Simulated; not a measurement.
# Se2PrRb, HSE06: a self-consistent calculation at fixed positions

Program: an electronic-structure code (development build), plane waves with its own PAW datasets. The cell matches entry 4318771 of the Crystallography Open Database, at 0.987 times its volume per atom.

## Input

Lengths are in Å, energies in eV and positions fractional. Keys for the starting density, mixing and convergence are left out.

```yaml
crystal:
  lattice:
    - [2.16659336, 1.2508836, 7.85019238]
    - [-2.16659336, 1.2508836, 7.85019238]
    - [0.0, -2.50176721, 7.85019238]
  atoms:
    - { symbol: Se, position: [0.23421, 0.23421, 0.23421] }
    - { symbol: Se, position: [0.76579, 0.76579, 0.76579] }
    - { symbol: Pr, position: [0.5, 0.5, 0.5], spin: 2.0 }
    - { symbol: Rb, position: [0.0, 0.0, 0.0] }
kpoints:
  mp_grid: { grid: [5, 5, 5], shift: [0, 0, 0] }
magnetization:
  spin_polarized: true
scf:
  occupations: { method: fermi_dirac, width: 0.0554 }
hamiltonian:
  pseudopotentials: { kind: paw }
  xc: hse06
basis:
  ecutwfc: 420
```

## Result

- Free energy: -21156.3626 eV per cell, -5289.0907 eV per atom (its zero depends on the PAW datasets)
- Energy extrapolated to zero smearing: -21156.3626 eV per cell
- Valence electrons: 54
- k-points at the start of the run: 19
- Spin: collinear
- Total spin moment of the cell: about 2.0 μB

Electrons near each atom are the smooth valence density's integral over a sphere (radii in Å: Se 1.40, Pr 1.40, Rb 1.40). The spheres may overlap, only waves up to 11 Å⁻¹ are summed, and the values aren't ionic charges. The spin moments are the program's own, from other spheres that don't overlap.

| Atom | Electrons | Spin moment, μB |
|---|---|---|
| Se 1 | 15.13 | -0.02 |
| Se 2 | 15.13 | -0.02 |
| Pr 3 | 10.26 | 2.00 |
| Rb 4 | 7.46 | 0.00 |

Long-wave Fourier components of the smooth valence density, as its integral over the cell times exp(-iG·r), in electrons:

| h k l | d, Å | Re | Im |
|---|---|---|---|
| 1 1 1 | 7.850 | -12.2 | 0.00 |
| 2 2 2 | 3.925 | -8.07 | 0.00 |
| 0 0 1 | 3.706 | 0.63 | 0.00 |
| 1 0 0 | 3.706 | 0.63 | 0.00 |
| 0 1 0 | 3.706 | 0.62 | 0.00 |
| 1 0 1 | 3.575 | -11.9 | 0.00 |
| 1 1 0 | 3.575 | -11.9 | 0.00 |
| 0 1 1 | 3.575 | -11.9 | 0.00 |
| 1 1 2 | 3.164 | 31.4 | 0.00 |
| 2 1 1 | 3.164 | 31.4 | 0.00 |
| 1 2 1 | 3.164 | 31.4 | 0.00 |
| 2 1 2 | 2.935 | 8.91 | 0.00 |
| 2 2 1 | 2.935 | 8.93 | 0.00 |
| 1 2 2 | 2.935 | 8.93 | 0.00 |

This state isn't known to be the ground state. A hybrid can settle in a wrong state on a partly filled d or f shell, so these values are doubtful.
